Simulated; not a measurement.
# YGe2Tl2, PBE with spin-orbit coupling: a self-consistent calculation at fixed positions

Program: an electronic-structure code (development build), plane waves with its own PAW datasets. The cell is a known structure type with other elements put in, then strained and with its atoms displaced. It was generated, and needn't be a real material.

## Input

Lengths are in Å, energies in eV and positions fractional. Keys for the starting density, mixing and convergence are left out.

```yaml
crystal:
  lattice:
    - [4.596419, 0.141461, -0.016984]
    - [-2.1757, 3.873904, 0.035754]
    - [-0.027057, 0.05015, 7.732372]
  atoms:
    - { symbol: "Y", position: [0.023812, 0.015813, 0.02689] }
    - { symbol: Ge, position: [0.282152, 0.666677, 0.266882] }
    - { symbol: Ge, position: [0.758666, 0.339283, 0.741938] }
    - { symbol: Tl, position: [0.359618, 0.690377, 0.623678] }
    - { symbol: Tl, position: [0.690132, 0.36761, 0.375253] }
kpoints:
  mp_grid: { grid: [5, 5, 3], shift: [0.0, 0.0, 0.0] }
magnetization:
  noncollinear: true
  spin_orbit: true
scf:
  occupations: { method: fermi_dirac, width: 0.0376 }
hamiltonian:
  pseudopotentials: { kind: paw_fr }
  xc: pbe
basis:
  ecutwfc: 420
```

## Result

- Free energy: -35398.7625 eV per cell, -7079.7525 eV per atom (its zero depends on the PAW datasets)
- Energy extrapolated to zero smearing: -35398.7555 eV per cell
- Valence electrons: 65
- k-points at the start of the run: 38
- Spin: spinor wavefunctions, with every site's spin moment under 0.01 μB

Electrons near each atom are the smooth valence density's integral over a sphere (radii in Å: Y 1.40, Ge 1.40, Tl 1.40). The spheres may overlap, only waves up to 11 Å⁻¹ are summed, and the values aren't ionic charges.

| Atom | Electrons |
|---|---|
| Y 1 | 8.69 |
| Ge 2 | 12.96 |
| Ge 3 | 12.85 |
| Tl 4 | 11.40 |
| Tl 5 | 11.38 |

Long-wave Fourier components of the smooth valence density, as its integral over the cell times exp(-iG·r), in electrons:

| h k l | d, Å | Re | Im |
|---|---|---|---|
| 0 0 1 | 7.732 | -9.25 | -1.59 |
| 1 0 0 | 4.077 | -3.85 | 0.58 |
| 0 1 0 | 3.939 | -13.9 | 1.23 |
| 0 0 2 | 3.866 | -15.3 | -1.02 |
| 1 -1 0 | 3.863 | -19.3 | 1.45 |
| 1 0 1 | 3.607 | 0.73 | -1.12 |
| 1 0 -1 | 3.606 | 23.5 | -1.37 |
| 0 1 1 | 3.529 | 21.1 | -1.85 |
| 0 1 -1 | 3.490 | 4.18 | -2.59 |
| 1 -1 -1 | 3.474 | 10.4 | 1.92 |
| 1 -1 1 | 3.438 | 14.2 | -3.22 |
| 1 0 2 | 2.805 | -2.65 | -1.35 |
| 1 0 -2 | 2.805 | 14.1 | -0.73 |
| 0 1 2 | 2.778 | 21.7 | -4.40 |

This state isn't known to be the ground state.
